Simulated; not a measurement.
# NdCuGa3, PBE: a self-consistent calculation at fixed positions

Program: an electronic-structure code (development build), plane waves with its own PAW datasets. The cell is strained, with displaced atoms. It was generated, and needn't be a real material.

## Input

Lengths are in Å, energies in eV and positions fractional. Keys for the starting density, mixing and convergence are left out.

```yaml
crystal:
  lattice:
    - [0.010672, 4.238458, -0.017566]
    - [4.286662, 0.010672, -0.09774]
    - [2.269796, 2.146334, -5.325005]
  atoms:
    - { symbol: Nd, position: [0.144633, 0.089416, 0.748575] }
    - { symbol: Cu, position: [0.544876, 0.553587, 0.961486] }
    - { symbol: Ga, position: [0.961119, 0.357951, 0.204271] }
    - { symbol: Ga, position: [0.377491, 0.844939, 0.275096] }
    - { symbol: Ga, position: [0.734503, 0.694476, 0.52536] }
kpoints:
  mp_grid: { grid: [5, 5, 4], shift: [0.0, 0.0, 0.5] }
magnetization:
  spin_polarized: false
scf:
  occupations: { method: fermi_dirac }
  lower_state_search: "off"
hamiltonian:
  pseudopotentials: { kind: paw }
  xc: pbe
basis:
  ecutwfc: 420
```

## Result

- Free energy: -25305.6841 eV per cell, -5061.1368 eV per atom (its zero depends on the PAW datasets)
- Energy extrapolated to zero smearing: -25305.3605 eV per cell
- Valence electrons: 72
- k-points at the start of the run: 50
- Spin: not polarised

Electrons near each atom are the smooth valence density's integral over a sphere (radii in Å: Nd 1.40, Cu 1.40, Ga 1.40). The spheres may overlap, only waves up to 11 Å⁻¹ are summed, and the values aren't ionic charges.

| Atom | Electrons |
|---|---|
| Nd 1 | 11.49 |
| Cu 2 | 18.73 |
| Ga 3 | 12.11 |
| Ga 4 | 12.14 |
| Ga 5 | 12.29 |

Long-wave Fourier components of the smooth valence density, as its integral over the cell times exp(-iG·r), in electrons:

| h k l | d, Å | Re | Im |
|---|---|---|---|
| 0 0 1 | 5.263 | 6.93 | -5.52 |
| 0 1 1 | 4.032 | -11.6 | -4.36 |
| 1 0 1 | 3.943 | -10.7 | -4.76 |
| 1 0 0 | 3.921 | -8.62 | 3.29 |
| 0 1 0 | 3.905 | -12.2 | 11.0 |
| 1 1 1 | 3.020 | 10.6 | -0.88 |
| 1 -1 0 | 3.006 | 13.3 | 3.70 |
| 0 1 2 | 2.777 | -25.2 | 13.0 |
| 1 0 2 | 2.714 | -13.4 | 7.48 |
| 1 0 -1 | 2.692 | -7.04 | -1.39 |
| 1 1 2 | 2.663 | 4.53 | 19.3 |
| 0 1 -1 | 2.655 | -13.2 | -7.88 |
| 1 -1 -1 | 2.640 | -4.08 | -20.3 |
| 0 0 2 | 2.631 | -0.37 | 1.66 |

This state isn't known to be the ground state.
